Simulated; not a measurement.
# Pt5Sm, a composed functional: a self-consistent calculation at fixed positions

Program: an electronic-structure code (development build), plane waves with its own PAW datasets. The cell is a known structure type with other elements put in, at an estimated volume. It was generated, and needn't be a real material.

## Input

Lengths are in Å, energies in eV and positions fractional. Keys for the starting density, mixing and convergence are left out.

```yaml
crystal:
  lattice:
    - [5.40595734, 0.0, 0.0]
    - [-2.70297917, 4.68169983, 0.0]
    - [0.0, 0.0, 4.41243066]
  atoms:
    - { symbol: Pt, position: [0.5, 0.0, 0.5] }
    - { symbol: Pt, position: [0.5, 0.5, 0.5] }
    - { symbol: Pt, position: [0.0, 0.5, 0.5] }
    - { symbol: Sm, position: [0.0, 0.0, 0.0], spin: 5.0 }
    - { symbol: Pt, position: [0.3333, 0.6667, 0.0] }
    - { symbol: Pt, position: [0.6666, 0.3333, 0.0] }
kpoints:
  mp_grid: { grid: [4, 4, 4], shift: [0, 0, 0] }
magnetization:
  spin_polarized: true
scf:
  occupations: { method: fermi_dirac }
hamiltonian:
  pseudopotentials: { kind: paw }
  xc: { preset: r2scan0, exx: 0.373 }
basis:
  ecutwfc: 500
```

## Result

- Free energy: -70916.7189 eV per cell, -11819.4532 eV per atom (its zero depends on the PAW datasets)
- Energy extrapolated to zero smearing: -70916.7148 eV per cell
- Valence electrons: 106
- k-points at the start of the run: 21
- Spin: collinear
- Total spin moment of the cell: about 5.8 μB

Electrons near each atom are the smooth valence density's integral over a sphere (radii in Å: Pt 1.40, Sm 1.40). The spheres may overlap, only waves up to 11 Å⁻¹ are summed, and the values aren't ionic charges. The spin moments are the program's own, from other spheres that don't overlap.

| Atom | Electrons | Spin moment, μB |
|---|---|---|
| Pt 1 | 17.16 | 0.17 |
| Pt 2 | 17.15 | 0.17 |
| Pt 3 | 17.15 | 0.17 |
| Sm 4 | 13.34 | 5.05 |
| Pt 5 | 17.15 | 0.09 |
| Pt 6 | 17.15 | 0.09 |

Long-wave Fourier components of the smooth valence density, as its integral over the cell times exp(-iG·r), in electrons:

| h k l | d, Å | Re | Im |
|---|---|---|---|
| 0 1 0 | 4.682 | -17.3 | 0.00 |
| 1 0 0 | 4.682 | -17.3 | 0.00 |
| 1 -1 0 | 4.682 | -17.3 | 0.00 |
| 0 0 1 | 4.412 | -2.67 | 0.00 |
| 0 1 1 | 3.211 | 8.97 | 0.00 |
| 0 1 -1 | 3.211 | 9.00 | 0.00 |
| 1 0 1 | 3.211 | 8.99 | 0.00 |
| 1 0 -1 | 3.211 | 8.97 | 0.00 |
| 1 -1 1 | 3.211 | 8.97 | 0.00 |
| 1 -1 -1 | 3.211 | 8.99 | 0.00 |
| 1 1 0 | 2.703 | 17.2 | 0.01 |
| 1 -2 0 | 2.703 | 17.2 | 0.01 |
| 2 -1 0 | 2.703 | 17.1 | 0.01 |
| 0 2 0 | 2.341 | 22.6 | 0.00 |

This state isn't known to be the ground state. A hybrid can settle in a wrong state on a partly filled d or f shell, so these values are doubtful.
